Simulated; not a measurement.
# BRu, a composed functional: a self-consistent calculation at fixed positions

Program: an electronic-structure code (development build), plane waves with its own PAW datasets. The cell is a known structure type with other elements put in, at an estimated volume. It was generated, and needn't be a real material.

## Input

Lengths are in Å, energies in eV and positions fractional. Keys for the starting density, mixing and convergence are left out.

```yaml
crystal:
  lattice:
    - [2.575551, 0.0, 0.0]
    - [0.0, 2.575551, 0.0]
    - [0.0, 0.0, 2.575551]
  atoms:
    - { symbol: B, position: [0.0, 0.0, 0.0] }
    - { symbol: Ru, position: [0.5, 0.5, 0.5] }
kpoints:
  mp_grid: { grid: [7, 7, 7], shift: [0.0, 0.0, 0.0] }
magnetization:
  spin_polarized: false
scf:
  occupations: { method: fermi_dirac }
  lower_state_search: "off"
hamiltonian:
  pseudopotentials: { kind: paw }
  xc: { exchange: { rpbe: 0.52, b88: 0.48 }, correlation: pbesol }
basis:
  ecutwfc: 420
```

## Result

- Free energy: -6055.2606 eV per cell, -3027.6303 eV per atom (its zero depends on the PAW datasets)
- Energy extrapolated to zero smearing: -6055.2410 eV per cell
- Valence electrons: 19
- k-points at the start of the run: 20
- Spin: not polarised

Electrons near each atom are the smooth valence density's integral over a sphere (radii in Å: B 1.15, Ru 1.40). The spheres may overlap, only waves up to 11 Å⁻¹ are summed, and the values aren't ionic charges.

| Atom | Electrons |
|---|---|
| B 1 | 3.30 |
| Ru 2 | 16.23 |

Long-wave Fourier components of the smooth valence density, as its integral over the cell times exp(-iG·r), in electrons:

| h k l | d, Å | Re | Im |
|---|---|---|---|
| 0 0 1 | 2.576 | -7.25 | 0.00 |
| 0 1 0 | 2.576 | -7.25 | 0.00 |
| 1 0 0 | 2.576 | -7.25 | 0.00 |
| 0 1 1 | 1.821 | 5.16 | 0.00 |
| 0 1 -1 | 1.821 | 5.16 | 0.00 |
| 1 0 1 | 1.821 | 5.16 | 0.00 |
| 1 0 -1 | 1.821 | 5.16 | 0.00 |
| 1 1 0 | 1.821 | 5.16 | 0.00 |
| 1 -1 0 | 1.821 | 5.16 | 0.00 |
| 1 1 1 | 1.487 | -2.99 | 0.00 |
| 1 1 -1 | 1.487 | -2.99 | 0.00 |
| 1 -1 1 | 1.487 | -2.99 | 0.00 |
| 1 -1 -1 | 1.487 | -2.99 | 0.00 |
| 0 0 2 | 1.288 | 1.81 | 0.00 |

This state isn't known to be the ground state.
